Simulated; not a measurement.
# Ba2TiAsO6, a composed functional: a self-consistent calculation at fixed positions

Program: an electronic-structure code (development build), plane waves with its own PAW datasets. The cell is a known structure type with other elements put in, at an estimated volume. It was generated, and needn't be a real material.

## Input

Lengths are in Å, energies in eV and positions fractional. Keys for the starting density, mixing and convergence are left out.

```yaml
crystal:
  lattice:
    - [0.0, 4.13029967, 4.13029967]
    - [4.13029967, 0.0, 4.13029967]
    - [4.13029967, 4.13029967, 0.0]
  atoms:
    - { symbol: Ba, position: [0.25, 0.25, 0.25] }
    - { symbol: Ba, position: [0.75, 0.75, 0.75] }
    - { symbol: Ti, position: [0.0, 0.0, 0.0] }
    - { symbol: As, position: [0.5, 0.5, 0.5] }
    - { symbol: O, position: [0.73797, 0.26203, 0.26203] }
    - { symbol: O, position: [0.26203, 0.73797, 0.26203] }
    - { symbol: O, position: [0.26203, 0.73797, 0.73797] }
    - { symbol: O, position: [0.73797, 0.26203, 0.73797] }
    - { symbol: O, position: [0.26203, 0.26203, 0.73797] }
    - { symbol: O, position: [0.73797, 0.73797, 0.26203] }
kpoints:
  mp_grid: { grid: [4, 4, 4], shift: [0.0, 0.0, 0.0] }
magnetization:
  spin_polarized: false
scf:
  occupations: { method: fermi_dirac }
  lower_state_search: "off"
hamiltonian:
  pseudopotentials: { kind: paw }
  xc: { exchange: { slater: 0.45, rpbe: 0.55 }, correlation: pbesol }
basis:
  ecutwfc: 420
```

## Result

- Free energy: -22378.1603 eV per cell, -2237.8160 eV per atom (its zero depends on the PAW datasets)
- Energy extrapolated to zero smearing: -22378.1145 eV per cell
- Valence electrons: 83
- k-points at the start of the run: 8
- Spin: not polarised

Electrons near each atom are the smooth valence density's integral over a sphere (radii in Å: Ba 1.40, Ti 1.40, As 1.40, O 0.95). The spheres may overlap, only waves up to 11 Å⁻¹ are summed, and the values aren't ionic charges.

| Atom | Electrons |
|---|---|
| Ba 1 | 7.38 |
| Ba 2 | 7.38 |
| Ti 3 | 10.83 |
| As 4 | 14.87 |
| O 5 | 5.62 |
| O 6 | 5.62 |
| O 7 | 5.62 |
| O 8 | 5.62 |
| O 9 | 5.62 |
| O 10 | 5.62 |

Long-wave Fourier components of the smooth valence density, as its integral over the cell times exp(-iG·r), in electrons:

| h k l | d, Å | Re | Im |
|---|---|---|---|
| 0 0 1 | 4.769 | -5.35 | 0.00 |
| 0 1 0 | 4.769 | -5.35 | 0.00 |
| 1 0 0 | 4.769 | -5.35 | 0.00 |
| 1 1 1 | 4.769 | -5.35 | 0.00 |
| 0 1 1 | 4.130 | 20.0 | 0.00 |
| 1 0 1 | 4.130 | 20.0 | 0.00 |
| 1 1 0 | 4.130 | 20.0 | 0.00 |
| 0 1 -1 | 2.921 | 14.5 | 0.00 |
| 1 0 -1 | 2.921 | 14.5 | 0.00 |
| 1 1 2 | 2.921 | 14.5 | 0.00 |
| 1 2 1 | 2.921 | 14.5 | 0.00 |
| 1 -1 0 | 2.921 | 14.5 | 0.00 |
| 2 1 1 | 2.921 | 14.5 | 0.00 |
| 1 1 -1 | 2.491 | -1.98 | 0.00 |

This state isn't known to be the ground state.
